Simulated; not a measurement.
# Cd12, PBE: a self-consistent calculation at fixed positions

Program: an electronic-structure code (development build), plane waves with its own PAW datasets. The cell is a slab in vacuum. It was generated, and needn't be a real material.

## Input

Lengths are in Å, energies in eV and positions fractional. Keys for the starting density, mixing and convergence are left out.

```yaml
crystal:
  lattice:
    - [2.956338, 0.0, 0.0]
    - [-0.132813, -5.403182, 0.0]
    - [0.0, 0.0, 28.145561]
  atoms:
    - { symbol: Cd, position: [0.760146, 0.25331, 0.075601] }
    - { symbol: Cd, position: [0.269229, 0.270304, 0.16245] }
    - { symbol: Cd, position: [0.69978, 0.310195, 0.254286] }
    - { symbol: Cd, position: [0.200567, 0.341498, 0.343948] }
    - { symbol: Cd, position: [0.608256, 0.301857, 0.440537] }
    - { symbol: Cd, position: [0.137788, 0.379599, 0.520738] }
    - { symbol: Cd, position: [0.837273, 0.73493, 0.018173] }
    - { symbol: Cd, position: [0.207048, 0.788771, 0.105817] }
    - { symbol: Cd, position: [0.690352, 0.76596, 0.186433] }
    - { symbol: Cd, position: [0.151127, 0.833125, 0.29222] }
    - { symbol: Cd, position: [0.570421, 0.820839, 0.369493] }
    - { symbol: Cd, position: [0.103817, 0.860409, 0.462118] }
kpoints:
  mp_grid: { grid: [6, 4, 1], shift: [0.5, 0.5, 0.0] }
magnetization:
  spin_polarized: false
scf:
  occupations: { method: fermi_dirac }
  lower_state_search: "off"
hamiltonian:
  pseudopotentials: { kind: paw }
  xc: pbe
basis:
  ecutwfc: 420
```

## Result

- Free energy: -99050.3224 eV per cell, -8254.1935 eV per atom (its zero depends on the PAW datasets)
- Energy extrapolated to zero smearing: -99050.2323 eV per cell
- Valence electrons: 240
- k-points at the start of the run: 12
- Spin: not polarised

Electrons near each atom are the smooth valence density's integral over a sphere (radii in Å: Cd 1.40). The spheres may overlap, only waves up to 11 Å⁻¹ are summed, and the values aren't ionic charges.

| Atom | Electrons |
|---|---|
| Cd 1 | 18.76 |
| Cd 2 | 18.83 |
| Cd 3 | 18.78 |
| Cd 4 | 18.82 |
| Cd 5 | 18.86 |
| Cd 6 | 18.74 |
| Cd 7 | 18.70 |
| Cd 8 | 18.91 |
| Cd 9 | 18.83 |
| Cd 10 | 18.88 |
| Cd 11 | 18.92 |
| Cd 12 | 18.75 |

Long-wave Fourier components of the smooth valence density, as its integral over the cell times exp(-iG·r), in electrons:

| h k l | d, Å | Re | Im |
|---|---|---|---|
| 0 0 1 | 28.146 | -16.7 | -138 |
| 0 0 2 | 14.073 | 18.0 | -5.01 |
| 0 0 3 | 9.382 | -15.5 | -43.0 |
| 0 0 4 | 7.036 | 6.89 | -10.1 |
| 0 0 5 | 5.629 | -20.5 | -7.47 |
| 0 1 0 | 5.403 | -5.10 | 1.82 |
| 0 1 1 | 5.306 | 7.89 | 17.0 |
| 0 1 -1 | 5.306 | 3.72 | 24.4 |
| 0 1 2 | 5.044 | -8.99 | 6.92 |
| 0 1 -2 | 5.044 | -1.68 | -2.22 |
| 0 0 6 | 4.691 | 21.2 | 2.88 |
| 0 1 3 | 4.682 | 12.0 | 10.6 |
| 0 1 -3 | 4.682 | -2.07 | 34.3 |
| 0 1 4 | 4.285 | -12.1 | 5.33 |

This state isn't known to be the ground state.
